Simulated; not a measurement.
# ZnNa4P2, a composed functional: a self-consistent calculation at fixed positions

Program: an electronic-structure code (development build), plane waves with its own PAW datasets. The cell is a known structure type with other elements put in, then strained and with its atoms displaced. It was generated, and needn't be a real material.

## Input

Lengths are in Å, energies in eV and positions fractional. Keys for the starting density, mixing and convergence are left out.

```yaml
crystal:
  lattice:
    - [2.766642, 4.794799, 0.015839]
    - [-2.780966, 4.803069, 0.007602]
    - [-2.76315, 1.625204, 8.767541]
  atoms:
    - { symbol: Zn, position: [0.984627, 0.981834, 0.99021] }
    - { symbol: Na, position: [0.404797, 0.214152, 0.176157] }
    - { symbol: Na, position: [0.625761, 0.767603, 0.825457] }
    - { symbol: P, position: [0.080984, 0.844323, 0.262842] }
    - { symbol: P, position: [0.917878, 0.18043, 0.718533] }
    - { symbol: Na, position: [0.206632, 0.588189, 0.637457] }
    - { symbol: Na, position: [0.785348, 0.446062, 0.390194] }
kpoints:
  mp_grid: { grid: [4, 4, 2], shift: [0.0, 0.0, 0.0] }
magnetization:
  spin_polarized: false
scf:
  occupations: { method: fermi_dirac }
  lower_state_search: "off"
hamiltonian:
  pseudopotentials: { kind: paw }
  xc: { exchange: r2scan, correlation: pbesol }
basis:
  ecutwfc: 500
```

## Result

- Free energy: -10818.1869 eV per cell, -1545.4553 eV per atom (its zero depends on the PAW datasets)
- Energy extrapolated to zero smearing: -10818.1860 eV per cell
- Valence electrons: 58
- k-points at the start of the run: 20
- Spin: not polarised

Electrons near each atom are the smooth valence density's integral over a sphere (radii in Å: Zn 1.40, Na 1.40, P 1.39). The spheres may overlap, only waves up to 11 Å⁻¹ are summed, and the values aren't ionic charges.

| Atom | Electrons |
|---|---|
| Zn 1 | 11.13 |
| Na 2 | 8.14 |
| Na 3 | 8.13 |
| P 4 | 4.24 |
| P 5 | 4.28 |
| Na 6 | 8.13 |
| Na 7 | 8.15 |

Long-wave Fourier components of the smooth valence density, as its integral over the cell times exp(-iG·r), in electrons:

| h k l | d, Å | Re | Im |
|---|---|---|---|
| 0 0 1 | 8.768 | 5.63 | 1.60 |
| 0 1 1 | 4.731 | 8.56 | 0.05 |
| 1 0 0 | 4.723 | 8.42 | 2.24 |
| 1 1 0 | 4.717 | 7.48 | 1.87 |
| 0 1 0 | 4.517 | 2.31 | 2.44 |
| 1 1 1 | 4.515 | 3.61 | 4.58 |
| 1 0 -1 | 4.499 | 3.04 | -1.55 |
| 0 0 2 | 4.384 | -5.46 | 0.44 |
| 1 0 1 | 3.885 | 0.00 | 2.17 |
| 0 1 2 | 3.882 | -1.99 | -0.24 |
| 1 1 -1 | 3.867 | 0.36 | 2.30 |
| 1 1 2 | 3.554 | 31.0 | -1.42 |
| 0 1 -1 | 3.550 | 31.3 | 1.65 |
| 1 0 -2 | 3.536 | 31.4 | 1.84 |

This state isn't known to be the ground state.
